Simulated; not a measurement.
# ZnGeLi2, r2SCAN: a self-consistent calculation at fixed positions

Program: an electronic-structure code (development build), plane waves with its own PAW datasets. The cell matches entry 1528672 of the Crystallography Open Database, at 0.969 times its volume per atom.

## Input

Lengths are in Å, energies in eV and positions fractional. Keys for the starting density, mixing and convergence are left out.

```yaml
crystal:
  lattice:
    - [0.0, 3.02457603, 3.02457603]
    - [3.02457603, 0.0, 3.02457603]
    - [3.02457603, 3.02457603, 0.0]
  atoms:
    - { symbol: Zn, position: [0.75, 0.75, 0.75] }
    - { symbol: Ge, position: [0.5, 0.5, 0.5] }
    - { symbol: Li, position: [0.0, 0.0, 0.0] }
    - { symbol: Li, position: [0.25, 0.25, 0.25] }
kpoints:
  mp_grid: { grid: [5, 5, 5], shift: [0.0, 0.0, 0.0] }
magnetization:
  spin_polarized: false
scf:
  occupations: { method: fermi_dirac, width: 0.0212 }
  lower_state_search: "off"
hamiltonian:
  pseudopotentials: { kind: paw }
  xc: r2scan
basis:
  ecutwfc: 500
```

## Result

- Free energy: -8040.2100 eV per cell, -2010.0525 eV per atom (its zero depends on the PAW datasets)
- Energy extrapolated to zero smearing: -8040.2100 eV per cell
- Valence electrons: 32
- k-points at the start of the run: 10
- Spin: not polarised

Electrons near each atom are the smooth valence density's integral over a sphere (radii in Å: Zn 1.40, Ge 1.40, Li 1.40). The spheres may overlap, only waves up to 11 Å⁻¹ are summed, and the values aren't ionic charges.

| Atom | Electrons |
|---|---|
| Zn 1 | 11.44 |
| Ge 2 | 13.15 |
| Li 3 | 2.84 |
| Li 4 | 2.95 |

Long-wave Fourier components of the smooth valence density, as the integral over the cell of the density times exp(-iG·r), in electrons:

| h k l | d, Å | Re | Im |
|---|---|---|---|
| 0 0 1 | 3.493 | -8.58 | 7.12 |
| 0 1 0 | 3.493 | -8.58 | 7.12 |
| 1 0 0 | 3.493 | -8.58 | 7.12 |
| 1 1 1 | 3.493 | -8.58 | -7.12 |
| 0 1 1 | 3.025 | 1.27 | 0.00 |
| 1 0 1 | 3.025 | 1.27 | 0.00 |
| 1 1 0 | 3.025 | 1.27 | 0.00 |
| 0 1 -1 | 2.139 | 17.4 | 0.00 |
| 1 0 -1 | 2.139 | 17.4 | 0.00 |
| 1 1 2 | 2.139 | 17.4 | 0.00 |
| 1 2 1 | 2.139 | 17.4 | 0.00 |
| 1 -1 0 | 2.139 | 17.4 | 0.00 |
| 2 1 1 | 2.139 | 17.4 | 0.00 |
| 0 1 2 | 1.824 | -5.26 | -4.44 |

This state isn't known to be the ground state.
